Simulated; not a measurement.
# KF5CoEu2O4H4, PBE: a self-consistent calculation at fixed positions

Program: an electronic-structure code (development build), plane waves with its own PAW datasets. The cell is a stack of two films. It was generated, and needn't be a real material.

## Input

Lengths are in Å, energies in eV and positions fractional. Keys for the starting density, mixing and convergence are left out.

```yaml
crystal:
  lattice:
    - [5.877161, -0.019275, -0.094529]
    - [-0.012613, 3.759392, 0.066766]
    - [-0.150071, 0.161974, 8.960022]
  atoms:
    - { symbol: K, position: [0.883565, 0.768984, 0.257557] }
    - { symbol: F, position: [0.107323, 0.287301, 0.080086] }
    - { symbol: F, position: [0.620618, 0.246079, 0.076531] }
    - { symbol: F, position: [0.382793, 0.77743, 0.250296] }
    - { symbol: Co, position: [0.384961, 0.272386, 0.245487] }
    - { symbol: Eu, position: [0.237301, 0.956597, 0.894624] }
    - { symbol: Eu, position: [0.728473, 0.443101, 0.742723] }
    - { symbol: F, position: [0.413339, 0.43206, 0.476858] }
    - { symbol: F, position: [0.917259, 0.926184, 0.551639] }
    - { symbol: O, position: [0.117718, 0.416649, 0.777629] }
    - { symbol: O, position: [0.842514, 0.932129, 0.872081] }
    - { symbol: H, position: [0.19303, 0.452383, 0.690702] }
    - { symbol: H, position: [0.772669, 0.965062, 0.938916] }
    - { symbol: O, position: [0.48716, 0.451882, 0.912988] }
    - { symbol: O, position: [0.503944, 0.943051, 0.74192] }
    - { symbol: H, position: [0.932818, 0.430389, 0.394743] }
    - { symbol: H, position: [0.398074, 0.937927, 0.635044] }
kpoints:
  mp_grid: { grid: [3, 5, 2], shift: [0.5, 0.5, 0.5] }
magnetization:
  spin_polarized: false
scf:
  occupations: { method: fermi_dirac }
  lower_state_search: "off"
hamiltonian:
  pseudopotentials: { kind: paw }
  xc: pbe
basis:
  ecutwfc: 420
```

## Result

- Free energy: -30558.6538 eV per cell, -1797.5679 eV per atom (its zero depends on the PAW datasets)
- Energy extrapolated to zero smearing: -30557.8069 eV per cell
- Valence electrons: 123
- k-points at the start of the run: 15
- Spin: not polarised

Electrons near each atom are the smooth valence density's integral over a sphere (radii in Å: K 1.40, F 0.96, Co 1.39, Eu 1.40, O 0.95, H 0.66). The spheres may overlap, only waves up to 11 Å⁻¹ are summed, and the values aren't ionic charges.

| Atom | Electrons |
|---|---|
| K 1 | 7.94 |
| F 2 | 6.70 |
| F 3 | 6.65 |
| F 4 | 6.74 |
| Co 5 | 16.61 |
| Eu 6 | 15.02 |
| Eu 7 | 14.93 |
| F 8 | 6.62 |
| F 9 | 6.60 |
| O 10 | 6.00 |
| O 11 | 6.15 |
| H 12 | 1.20 |
| H 13 | 1.84 |
| O 14 | 5.61 |
| O 15 | 5.82 |
| H 16 | 0.53 |
| H 17 | 0.72 |

Long-wave Fourier components of the smooth valence density, as its integral over the cell times exp(-iG·r), in electrons:

| h k l | d, Å | Re | Im |
|---|---|---|---|
| 0 0 1 | 8.952 | 19.2 | 8.73 |
| 1 0 0 | 5.875 | -14.5 | -8.88 |
| 1 0 -1 | 4.987 | 13.5 | -16.9 |
| 1 0 1 | 4.840 | -15.5 | 1.55 |
| 0 0 2 | 4.476 | -26.5 | 10.0 |
| 0 1 0 | 3.757 | -1.08 | -14.6 |
| 1 0 -2 | 3.618 | 0.71 | 0.59 |
| 0 1 1 | 3.510 | 0.21 | -7.25 |
| 1 0 2 | 3.506 | 19.9 | -3.02 |
| 0 1 -1 | 3.421 | 13.5 | -9.69 |
| 1 -1 0 | 3.174 | 16.7 | -17.1 |
| 1 1 0 | 3.157 | 1.72 | 7.96 |
| 1 -1 -1 | 3.037 | -5.81 | 5.78 |
| 1 1 1 | 2.989 | 18.9 | -0.94 |

This state isn't known to be the ground state.
